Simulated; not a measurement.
# Pd2SmB2, r2SCAN: a self-consistent calculation at fixed positions

Program: an electronic-structure code (development build), plane waves with its own PAW datasets. The cell is a known structure type with other elements put in, at an estimated volume. It was generated, and needn't be a real material.

## Input

Lengths are in Å, energies in eV and positions fractional. Keys for the starting density, mixing and convergence are left out.

```yaml
crystal:
  lattice:
    - [0.0, 3.88241553, 0.0]
    - [3.88241553, 0.0, 0.0]
    - [1.94120726, 1.94120726, -4.59740141]
  atoms:
    - { symbol: Pd, position: [0.75, 0.25, 0.5] }
    - { symbol: Pd, position: [0.25, 0.75, 0.5] }
    - { symbol: Sm, position: [0.0, 0.0, 0.0] }
    - { symbol: B, position: [0.38, 0.38, 0.24] }
    - { symbol: B, position: [0.62, 0.62, 0.76] }
kpoints:
  mp_grid: { grid: [5, 5, 4], shift: [0.5, 0.5, 0.0] }
magnetization:
  spin_polarized: false
scf:
  occupations: { method: fermi_dirac }
  lower_state_search: standard
hamiltonian:
  pseudopotentials: { kind: paw }
  xc: r2scan
basis:
  ecutwfc: 500
```

## Result

- Free energy: -22539.2322 eV per cell, -4507.8464 eV per atom (its zero depends on the PAW datasets)
- Energy extrapolated to zero smearing: -22539.1274 eV per cell
- Valence electrons: 58
- k-points at the start of the run: 51 (the crystal's symmetry wasn't imposed)
- Spin: not polarised

Electrons near each atom are the smooth valence density's integral over a sphere (radii in Å: Pd 1.40, Sm 1.40, B 1.15). The spheres may overlap, only waves up to 11 Å⁻¹ are summed, and the values aren't ionic charges.

| Atom | Electrons |
|---|---|
| Pd 1 | 17.67 |
| Pd 2 | 17.67 |
| Sm 3 | 13.77 |
| B 4 | 2.66 |
| B 5 | 2.66 |

Long-wave Fourier components of the smooth valence density, as its integral over the cell times exp(-iG·r), in electrons:

| h k l | d, Å | Re | Im |
|---|---|---|---|
| 0 0 1 | 4.597 | -17.4 | 0.00 |
| 0 1 0 | 3.577 | 7.58 | 0.00 |
| 1 0 0 | 3.577 | 7.58 | 0.00 |
| 0 1 1 | 3.577 | 7.58 | 0.00 |
| 1 0 1 | 3.577 | 7.58 | 0.00 |
| 1 -1 0 | 2.745 | -11.4 | 0.00 |
| 1 1 1 | 2.745 | -11.4 | 0.00 |
| 0 1 -1 | 2.406 | 7.78 | 0.00 |
| 1 0 -1 | 2.406 | 7.77 | 0.00 |
| 0 1 2 | 2.406 | 7.77 | 0.00 |
| 1 0 2 | 2.406 | 7.77 | 0.00 |
| 1 1 0 | 2.357 | 25.0 | 0.00 |
| 1 -1 1 | 2.357 | 25.0 | 0.00 |
| 1 -1 -1 | 2.357 | 25.0 | 0.00 |

This state isn't known to be the ground state.
